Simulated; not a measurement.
# Ba2O6MnW, a composed functional: a self-consistent calculation at fixed positions

Program: an electronic-structure code (development build), plane waves with its own PAW datasets. The cell matches entry 1528638 of the Crystallography Open Database, at 0.985 times its volume per atom.

## Input

Lengths are in Å, energies in eV and positions fractional. Keys for the starting density, mixing and convergence are left out.

```yaml
crystal:
  lattice:
    - [0.0, 4.075395, 4.075395]
    - [4.075395, 0.0, 4.075395]
    - [4.075395, 4.075395, 0.0]
  atoms:
    - { symbol: Ba, position: [0.25, 0.25, 0.25] }
    - { symbol: Ba, position: [0.75, 0.75, 0.75] }
    - { symbol: O, position: [0.75, 0.25, 0.25] }
    - { symbol: O, position: [0.25, 0.75, 0.25] }
    - { symbol: O, position: [0.25, 0.75, 0.75] }
    - { symbol: O, position: [0.75, 0.25, 0.75] }
    - { symbol: O, position: [0.25, 0.25, 0.75] }
    - { symbol: O, position: [0.75, 0.75, 0.25] }
    - { symbol: Mn, position: [0.0, 0.0, 0.0] }
    - { symbol: W, position: [0.5, 0.5, 0.5] }
kpoints:
  mp_grid: { grid: [2, 2, 2], shift: [0, 0, 0] }
magnetization:
  spin_polarized: false
scf:
  occupations: { method: fermi_dirac, width: 0.0386 }
hamiltonian:
  pseudopotentials: { kind: paw }
  xc:
    exchange: pbe
    correlation: pbe
    exx: { coeff: 0.474, omega: 0.222 }
basis:
  ecutwfc: 420
```

## Result

The hybrid ran on the mesh above. Its free energy and density were then corrected to a 4×4×4 mesh, by adding the change that a PBE run showed between the two meshes.

- Free energy: -29608.5909 eV per cell, -2960.8591 eV per atom (its zero depends on the PAW datasets)
- Valence electrons: 85
- k-points at the start of the run: 3
- Spin: not polarised

Electrons near each atom are the smooth valence density's integral over a sphere (radii in Å: Ba 1.40, O 0.95, Mn 1.40, W 1.40). The spheres may overlap, only waves up to 11 Å⁻¹ are summed, and the values aren't ionic charges.

| Atom | Electrons |
|---|---|
| Ba 1 | 7.37 |
| Ba 2 | 7.37 |
| O 3 | 5.73 |
| O 4 | 5.73 |
| O 5 | 5.73 |
| O 6 | 5.73 |
| O 7 | 5.73 |
| O 8 | 5.73 |
| Mn 9 | 14.85 |
| W 10 | 12.49 |

Long-wave Fourier components of the smooth valence density, as the integral over the cell of the density times exp(-iG·r), in electrons:

| h k l | d, Å | Re | Im |
|---|---|---|---|
| 0 0 1 | 4.706 | 2.48 | 0.00 |
| 0 1 0 | 4.706 | 2.48 | 0.00 |
| 1 0 0 | 4.706 | 2.48 | 0.00 |
| 1 1 1 | 4.706 | 2.48 | 0.00 |
| 0 1 1 | 4.075 | 20.9 | 0.00 |
| 1 0 1 | 4.075 | 20.9 | 0.00 |
| 1 1 0 | 4.075 | 20.9 | 0.00 |
| 0 1 -1 | 2.882 | 14.2 | 0.00 |
| 1 0 -1 | 2.882 | 14.2 | 0.00 |
| 1 1 2 | 2.882 | 14.2 | 0.00 |
| 1 2 1 | 2.882 | 14.2 | 0.00 |
| 1 -1 0 | 2.882 | 14.2 | 0.00 |
| 2 1 1 | 2.882 | 14.2 | 0.00 |
| 0 1 2 | 2.458 | 3.62 | 0.00 |

This state isn't known to be the ground state. Spin polarisation was switched off, and a magnetic state may lie much lower.
